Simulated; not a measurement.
# K4OMn2, r2SCAN: a self-consistent calculation at fixed positions

Program: an electronic-structure code (development build), plane waves with its own PAW datasets. The cell is a known structure type with other elements put in, at an estimated volume. It was generated, and needn't be a real material.

## Input

Lengths are in Å, energies in eV and positions fractional. Keys for the starting density, mixing and convergence are left out.

```yaml
crystal:
  lattice:
    - [0.0, 4.77826697, 0.0]
    - [4.77826697, 0.0, 0.0]
    - [2.38913348, 2.38913348, -7.67448136]
  atoms:
    - { symbol: K, position: [0.5, 0.0, 0.0] }
    - { symbol: K, position: [0.0, 0.5, 0.0] }
    - { symbol: K, position: [0.1553, 0.1553, 0.6894] }
    - { symbol: K, position: [0.8447, 0.8447, 0.3106] }
    - { symbol: O, position: [0.0, 0.0, 0.0] }
    - { symbol: Mn, position: [0.3539, 0.3539, 0.2922] }
    - { symbol: Mn, position: [0.6461, 0.6461, 0.7078] }
kpoints:
  mp_grid: { grid: [4, 4, 3], shift: [0.5, 0.5, 0.0] }
magnetization:
  spin_polarized: true
scf:
  occupations: { method: fermi_dirac }
hamiltonian:
  pseudopotentials: { kind: paw }
  xc: r2scan
basis:
  ecutwfc: 500
```

## Result

- Free energy: -14540.9004 eV per cell, -2077.2715 eV per atom (its zero depends on the PAW datasets)
- Energy extrapolated to zero smearing: -14540.8531 eV per cell
- Valence electrons: 72
- k-points at the start of the run: 16
- Spin: collinear
- Total spin moment of the cell: about 8.3 μB

Electrons near each atom are the smooth valence density's integral over a sphere (radii in Å: K 1.40, O 0.95, Mn 1.40). The spheres may overlap, only waves up to 11 Å⁻¹ are summed, and the values aren't ionic charges. The spin moments are the program's own, from other spheres that don't overlap.

| Atom | Electrons | Spin moment, μB |
|---|---|---|
| K 1 | 8.05 | -0.01 |
| K 2 | 8.05 | -0.01 |
| K 3 | 7.96 | -0.02 |
| K 4 | 7.96 | -0.02 |
| O 5 | 5.71 | 0.00 |
| Mn 6 | 13.81 | 4.44 |
| Mn 7 | 13.81 | 4.44 |

Long-wave Fourier components of the smooth valence density, as its integral over the cell times exp(-iG·r), in electrons:

| h k l | d, Å | Re | Im |
|---|---|---|---|
| 0 0 1 | 7.675 | 8.73 | 0.00 |
| 0 1 0 | 4.562 | -2.00 | 0.00 |
| 0 1 1 | 4.562 | -2.00 | 0.00 |
| 1 0 0 | 4.562 | -2.00 | 0.00 |
| 1 0 1 | 4.562 | -2.00 | 0.00 |
| 0 0 2 | 3.837 | -11.1 | 0.00 |
| 0 1 2 | 3.492 | 14.7 | 0.00 |
| 1 0 2 | 3.492 | 14.7 | 0.00 |
| 0 1 -1 | 3.492 | 14.7 | 0.00 |
| 1 0 -1 | 3.492 | 14.7 | 0.00 |
| 1 1 1 | 3.379 | 27.0 | 0.00 |
| 1 -1 0 | 3.379 | 27.0 | 0.00 |
| 1 1 0 | 3.092 | -14.8 | 0.00 |
| 1 1 2 | 3.092 | -14.8 | 0.00 |

This state isn't known to be the ground state.
